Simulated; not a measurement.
# Pd4In2Dy2, PBE +U: a self-consistent calculation at fixed positions

Program: an electronic-structure code (development build), plane waves with its own PAW datasets. The cell is strained, with displaced atoms. It was generated, and needn't be a real material.

## Input

Lengths are in Å, energies in eV and positions fractional. Keys for the starting density, mixing and convergence are left out.

```yaml
crystal:
  lattice:
    - [-3.363511, 4.2e-05, 3.364454]
    - [3.360904, -0.000329, 3.361846]
    - [-0.000372, 6.723473, -0.000287]
  atoms:
    - { symbol: Pd, position: [0.991855, 0.491112, 0.252314], spin: 1.0 }
    - { symbol: Pd, position: [0.49807, 0.002203, 0.746844], spin: -1.0 }
    - { symbol: Pd, position: [0.00246, 0.498725, 0.746117], spin: 1.0 }
    - { symbol: Pd, position: [0.508264, 0.989778, 0.246622], spin: -1.0 }
    - { symbol: In, position: [0.994974, 0.995901, 0.993093], spin: 0.0 }
    - { symbol: In, position: [0.496724, 0.489132, 0.502552], spin: 0.0 }
    - { symbol: Dy, position: [0.987963, 0.996585, 0.492095], spin: 5.0 }
    - { symbol: Dy, position: [0.496142, 0.497678, 0.000749], spin: -5.0 }
kpoints:
  mp_grid: { grid: [4, 4, 3], shift: [0.0, 0.0, 0.0] }
magnetization:
  spin_polarized: true
scf:
  occupations: { method: fermi_dirac, width: 0.0986 }
hamiltonian:
  pseudopotentials: { kind: paw }
  xc: pbe
  hubbard:
    projectors: all-electron-ortho-atomic
    sites:
      - { species: Dy, l: f, u: 6.6, j: 0.66 }
      - { species: Pd, l: d, u: 1.63, j: 0.96 }
basis:
  ecutwfc: 420
```

## Result

- Free energy: -60302.5952 eV per cell, -7537.8244 eV per atom (its zero depends on the PAW datasets)
- Energy extrapolated to zero smearing: -60302.5160 eV per cell
- Valence electrons: 138
- k-points at the start of the run: 26
- Spin: collinear
- Total spin moment of the cell: about 0.0 μB

Electrons near each atom are the smooth valence density's integral over a sphere (radii in Å: Pd 1.40, In 1.40, Dy 1.40). The spheres may overlap, only waves up to 11 Å⁻¹ are summed, and the values aren't ionic charges. The spin moments are the program's own, from other spheres that don't overlap.

| Atom | Electrons | Spin moment, μB |
|---|---|---|
| Pd 1 | 17.35 | 0.00 |
| Pd 2 | 17.35 | 0.00 |
| Pd 3 | 17.35 | 0.00 |
| Pd 4 | 17.36 | 0.00 |
| In 5 | 11.54 | 0.01 |
| In 6 | 11.56 | -0.01 |
| Dy 7 | 17.81 | 5.04 |
| Dy 8 | 17.80 | -5.04 |

Long-wave Fourier components of the smooth valence density, as its integral over the cell times exp(-iG·r), in electrons:

| h k l | d, Å | Re | Im |
|---|---|---|---|
| 0 0 1 | 6.723 | -0.61 | -0.29 |
| 1 0 0 | 4.757 | -0.04 | 2.08 |
| 0 1 0 | 4.754 | 0.01 | -0.53 |
| 1 0 1 | 3.884 | -9.61 | -1.38 |
| 1 0 -1 | 3.884 | -13.3 | -0.56 |
| 0 1 -1 | 3.882 | -10.8 | 0.77 |
| 0 1 1 | 3.881 | -9.97 | -0.03 |
| 1 1 0 | 3.363 | -7.28 | 1.66 |
| 1 -1 0 | 3.362 | -7.17 | 2.02 |
| 0 0 2 | 3.362 | -7.28 | 0.37 |
| 1 1 -1 | 3.008 | 1.98 | -0.66 |
| 1 1 1 | 3.008 | -0.98 | -1.25 |
| 1 -1 1 | 3.007 | 1.97 | -0.42 |
| 1 -1 -1 | 3.007 | -1.00 | 0.17 |

This state isn't known to be the ground state. An open f shell has many self-consistent states, and a run often ends in a higher one.
